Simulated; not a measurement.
# Sn4Ti2Co2Ni, r2SCAN: a self-consistent calculation at fixed positions

Program: an electronic-structure code (development build), plane waves with its own PAW datasets. The cell is a crystal's, with a point defect. It was generated, and needn't be a real material.

## Input

Lengths are in Å, energies in eV and positions fractional. Keys for the starting density, mixing and convergence are left out.

```yaml
crystal:
  lattice:
    - [5.822765, -0.070384, -0.137395]
    - [-0.782681, 6.013313, 0.020686]
    - [-0.082735, 0.002349, 3.687455]
  atoms:
    - { symbol: Sn, position: [0.993538, 0.006238, 0.989532] }
    - { symbol: Ti, position: [0.253646, 0.236273, 0.505712] }
    - { symbol: Ti, position: [0.732546, 0.767307, 0.490701] }
    - { symbol: Sn, position: [0.50278, 0.004891, 0.995401] }
    - { symbol: Sn, position: [0.99737, 0.499201, 0.492721] }
    - { symbol: Sn, position: [0.501794, 0.512155, 0.99831] }
    - { symbol: Co, position: [0.214706, 0.749636, 0.005757] }
    - { symbol: Co, position: [0.795, 0.259943, 0.006096] }
    - { symbol: Ni, position: [0.375863, 0.883805, 0.487829] }
kpoints:
  mp_grid: { grid: [3, 3, 5], shift: [0.5, 0.0, 0.0] }
magnetization:
  spin_polarized: false
scf:
  occupations: { method: fermi_dirac }
  lower_state_search: "off"
hamiltonian:
  pseudopotentials: { kind: paw }
  xc: r2scan
basis:
  ecutwfc: 500
```

## Result

- Free energy: -45259.7329 eV per cell, -5028.8592 eV per atom (its zero depends on the PAW datasets)
- Energy extrapolated to zero smearing: -45259.6443 eV per cell
- Valence electrons: 132
- k-points at the start of the run: 23
- Spin: not polarised

Electrons near each atom are the smooth valence density's integral over a sphere (radii in Å: Sn 1.40, Ti 1.40, Co 1.39, Ni 1.38). The spheres may overlap, only waves up to 11 Å⁻¹ are summed, and the values aren't ionic charges.

| Atom | Electrons |
|---|---|
| Sn 1 | 13.31 |
| Ti 2 | 11.38 |
| Ti 3 | 11.44 |
| Sn 4 | 13.83 |
| Sn 5 | 12.90 |
| Sn 6 | 12.79 |
| Co 7 | 18.11 |
| Co 8 | 17.74 |
| Ni 9 | 19.30 |

Long-wave Fourier components of the smooth valence density, as its integral over the cell times exp(-iG·r), in electrons:

| h k l | d, Å | Re | Im |
|---|---|---|---|
| 0 1 0 | 6.003 | 13.4 | 11.1 |
| 1 0 0 | 5.761 | -5.34 | -10.9 |
| 1 -1 0 | 4.484 | -26.2 | 1.55 |
| 1 1 0 | 3.892 | 8.77 | -18.0 |
| 0 0 1 | 3.684 | 15.1 | -1.80 |
| 1 0 -1 | 3.170 | 0.36 | 9.72 |
| 0 1 1 | 3.141 | 5.77 | -8.82 |
| 0 1 -1 | 3.140 | 2.91 | -9.45 |
| 1 0 1 | 3.042 | 0.56 | 10.3 |
| 0 2 0 | 3.002 | -5.60 | 13.1 |
| 1 -1 -1 | 2.898 | -9.17 | -1.49 |
| 2 0 0 | 2.880 | -4.06 | 14.0 |
| 1 -2 0 | 2.830 | -11.6 | 7.94 |
| 1 -1 1 | 2.798 | -8.95 | 3.51 |

This state isn't known to be the ground state.
